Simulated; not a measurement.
# F4P2N2, PBE: a self-consistent calculation at fixed positions

Program: an electronic-structure code (development build), plane waves with its own PAW datasets. The cell is strained, with displaced atoms. It was generated, and needn't be a real material.

## Input

Lengths are in Å, energies in eV and positions fractional. Keys for the starting density, mixing and convergence are left out.

```yaml
crystal:
  lattice:
    - [4.309361, 2.691152, -0.001923]
    - [4.317994, -2.705095, -0.047393]
    - [0.027581, -0.041076, -4.918534]
  atoms:
    - { symbol: F, position: [0.431644, 0.816187, 0.921396] }
    - { symbol: F, position: [0.564746, 0.181881, 0.437734] }
    - { symbol: F, position: [0.159216, 0.576232, 0.936483] }
    - { symbol: F, position: [0.824421, 0.413639, 0.424409] }
    - { symbol: P, position: [0.132693, 0.855639, 0.99308] }
    - { symbol: P, position: [0.855173, 0.13357, 0.489389] }
    - { symbol: "N", position: [0.899831, 0.081987, 0.790571] }
    - { symbol: "N", position: [0.084304, 0.910372, 0.301948] }
kpoints:
  mp_grid: { grid: [4, 4, 4], shift: [0.5, 0.5, 0.0] }
magnetization:
  spin_polarized: false
scf:
  occupations: { method: fermi_dirac }
  lower_state_search: "off"
hamiltonian:
  pseudopotentials: { kind: paw }
  xc: pbe
basis:
  ecutwfc: 420
```

## Result

- Free energy: -5513.4462 eV per cell, -689.1808 eV per atom (its zero depends on the PAW datasets)
- Energy extrapolated to zero smearing: -5513.4462 eV per cell
- Valence electrons: 48
- k-points at the start of the run: 32
- Spin: not polarised

Electrons near each atom are the smooth valence density's integral over a sphere (radii in Å: F 0.96, P 1.39, N 1.02). The spheres may overlap, only waves up to 11 Å⁻¹ are summed, and the values aren't ionic charges.

| Atom | Electrons |
|---|---|
| F 1 | 6.90 |
| F 2 | 6.98 |
| F 3 | 6.98 |
| F 4 | 6.99 |
| P 5 | 10.85 |
| P 6 | 11.87 |
| N 7 | 5.56 |
| N 8 | 5.53 |

Long-wave Fourier components of the smooth valence density, as its integral over the cell times exp(-iG·r), in electrons:

| h k l | d, Å | Re | Im |
|---|---|---|---|
| 0 0 1 | 4.918 | -0.40 | 0.20 |
| 0 1 0 | 4.581 | 5.51 | -0.03 |
| 1 0 0 | 4.568 | 5.83 | 0.73 |
| 1 1 0 | 4.314 | 13.8 | 1.00 |
| 0 1 1 | 3.386 | -3.93 | 16.8 |
| 1 0 -1 | 3.361 | -1.60 | -14.1 |
| 1 0 1 | 3.333 | 2.88 | -15.2 |
| 0 1 -1 | 3.319 | 2.37 | 15.4 |
| 1 1 1 | 3.261 | -1.18 | -0.20 |
| 1 1 -1 | 3.225 | -0.73 | 0.34 |
| 1 -1 0 | 2.698 | -13.9 | -0.13 |
| 1 2 0 | 2.541 | 10.9 | 0.33 |
| 2 1 0 | 2.534 | 10.8 | 1.82 |
| 0 0 2 | 2.459 | 8.98 | 18.2 |

This state isn't known to be the ground state.
